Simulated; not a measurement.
# Sn2InNa6, PBE: a self-consistent calculation at fixed positions

Program: an electronic-structure code (development build), plane waves with its own PAW datasets. The cell is a known structure type with other elements put in, at an estimated volume. It was generated, and needn't be a real material.

## Input

Lengths are in Å, energies in eV and positions fractional. Keys for the starting density, mixing and convergence are left out.

```yaml
crystal:
  lattice:
    - [0.0, 5.558625, 0.0]
    - [5.117047, -2.779313, 0.0]
    - [1.328198, 0.0, -9.367543]
  atoms:
    - { symbol: Sn, position: [0.14474, 0.28948, 0.75097] }
    - { symbol: Sn, position: [0.85526, 0.71052, 0.24903] }
    - { symbol: In, position: [0.0, 0.0, 0.0] }
    - { symbol: Na, position: [0.4703, 0.9406, 0.7247] }
    - { symbol: Na, position: [0.5297, 0.0594, 0.2753] }
    - { symbol: Na, position: [0.2926, 0.5852, 0.0705] }
    - { symbol: Na, position: [0.7074, 0.4148, 0.9295] }
    - { symbol: Na, position: [0.1736, 0.3472, 0.4092] }
    - { symbol: Na, position: [0.8264, 0.6528, 0.5908] }
kpoints:
  mp_grid: { grid: [4, 4, 2], shift: [0.0, 0.0, 0.0] }
magnetization:
  spin_polarized: false
scf:
  occupations: { method: fermi_dirac }
  lower_state_search: "off"
hamiltonian:
  pseudopotentials: { kind: paw }
  xc: pbe
basis:
  ecutwfc: 420
```

## Result

- Free energy: -26565.8489 eV per cell, -2951.7610 eV per atom (its zero depends on the PAW datasets)
- Energy extrapolated to zero smearing: -26565.7980 eV per cell
- Valence electrons: 95
- k-points at the start of the run: 14
- Spin: not polarised

Electrons near each atom are the smooth valence density's integral over a sphere (radii in Å: Sn 1.40, In 1.40, Na 1.40). The spheres may overlap, only waves up to 11 Å⁻¹ are summed, and the values aren't ionic charges.

| Atom | Electrons |
|---|---|
| Sn 1 | 12.29 |
| Sn 2 | 12.29 |
| In 3 | 11.60 |
| Na 4 | 8.24 |
| Na 5 | 8.24 |
| Na 6 | 8.28 |
| Na 7 | 8.28 |
| Na 8 | 8.22 |
| Na 9 | 8.22 |

Long-wave Fourier components of the smooth valence density, as its integral over the cell times exp(-iG·r), in electrons:

| h k l | d, Å | Re | Im |
|---|---|---|---|
| 0 0 1 | 9.367 | 10.7 | 0.00 |
| 0 1 0 | 5.066 | -2.99 | 0.00 |
| 1 0 0 | 4.873 | 11.9 | 0.00 |
| 1 -1 0 | 4.873 | 11.9 | 0.00 |
| 0 1 1 | 4.744 | 15.9 | 0.00 |
| 0 0 2 | 4.684 | -10.4 | 0.00 |
| 1 0 1 | 4.448 | 9.00 | 0.00 |
| 1 -1 -1 | 4.448 | 9.00 | 0.00 |
| 0 1 -1 | 4.216 | -8.61 | 0.00 |
| 1 -1 1 | 4.209 | -3.26 | 0.00 |
| 1 0 -1 | 4.209 | -3.26 | 0.00 |
| 0 1 2 | 3.708 | 7.82 | 0.00 |
| 1 0 2 | 3.497 | 10.9 | 0.00 |
| 1 -1 -2 | 3.497 | 10.9 | 0.00 |

This state isn't known to be the ground state.
